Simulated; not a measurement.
# Rb2PtCl6, r2SCAN: a self-consistent calculation at fixed positions

Program: an electronic-structure code (development build), plane waves with its own PAW datasets. The cell is a known structure type with other elements put in, then strained and with its atoms displaced. It was generated, and needn't be a real material.

## Input

Lengths are in Å, energies in eV and positions fractional. Keys for the starting density, mixing and convergence are left out.

```yaml
crystal:
  lattice:
    - [0.00948, 4.911941, 4.903584]
    - [4.893572, -0.005827, 4.918891]
    - [4.8818, 4.915475, 0.005945]
  atoms:
    - { symbol: Rb, position: [0.249363, 0.240825, 0.241908] }
    - { symbol: Rb, position: [0.744581, 0.740305, 0.751399] }
    - { symbol: Pt, position: [0.995891, 0.996318, 0.000186] }
    - { symbol: Cl, position: [0.747644, 0.233004, 0.254081] }
    - { symbol: Cl, position: [0.249584, 0.768632, 0.240148] }
    - { symbol: Cl, position: [0.251946, 0.732449, 0.758171] }
    - { symbol: Cl, position: [0.766853, 0.235404, 0.749965] }
    - { symbol: Cl, position: [0.231276, 0.237149, 0.768336] }
    - { symbol: Cl, position: [0.769945, 0.75989, 0.219107] }
kpoints:
  mp_grid: { grid: [3, 3, 3], shift: [0.5, 0.0, 0.0] }
magnetization:
  spin_polarized: false
scf:
  occupations: { method: gaussian, width: 0.0218 }
  lower_state_search: "off"
hamiltonian:
  pseudopotentials: { kind: paw }
  xc: r2scan
basis:
  ecutwfc: 500
```

## Result

- Free energy: -25606.9963 eV per cell, -2845.2218 eV per atom (its zero depends on the PAW datasets)
- Energy extrapolated to zero smearing: -25606.9963 eV per cell
- Valence electrons: 78
- k-points at the start of the run: 14
- Spin: not polarised

Electrons near each atom are the smooth valence density's integral over a sphere (radii in Å: Rb 1.40, Pt 1.40, Cl 1.28). The spheres may overlap, only waves up to 11 Å⁻¹ are summed, and the values aren't ionic charges.

| Atom | Electrons |
|---|---|
| Rb 1 | 7.46 |
| Rb 2 | 7.46 |
| Pt 3 | 17.00 |
| Cl 4 | 6.20 |
| Cl 5 | 6.19 |
| Cl 6 | 6.17 |
| Cl 7 | 6.22 |
| Cl 8 | 6.25 |
| Cl 9 | 6.29 |

Long-wave Fourier components of the smooth valence density, as its integral over the cell times exp(-iG·r), in electrons:

| h k l | d, Å | Re | Im |
|---|---|---|---|
| 0 1 0 | 5.674 | 17.3 | 0.36 |
| 1 1 1 | 5.665 | 15.6 | 0.74 |
| 0 0 1 | 5.655 | 18.0 | 0.08 |
| 1 0 0 | 5.650 | 16.9 | 0.31 |
| 1 0 1 | 4.917 | 12.4 | 0.05 |
| 1 1 0 | 4.908 | 12.5 | 0.14 |
| 0 1 1 | 4.883 | 12.4 | -0.76 |
| 0 1 -1 | 3.477 | 13.5 | 2.49 |
| 2 1 1 | 3.470 | 13.3 | 3.02 |
| 1 2 1 | 3.469 | 13.3 | 0.07 |
| 1 -1 0 | 3.465 | 13.5 | 0.76 |
| 1 1 2 | 3.464 | 13.1 | 2.17 |
| 1 0 -1 | 3.454 | 13.6 | -0.35 |
| 1 -1 1 | 2.966 | 9.96 | 0.05 |

This state isn't known to be the ground state.
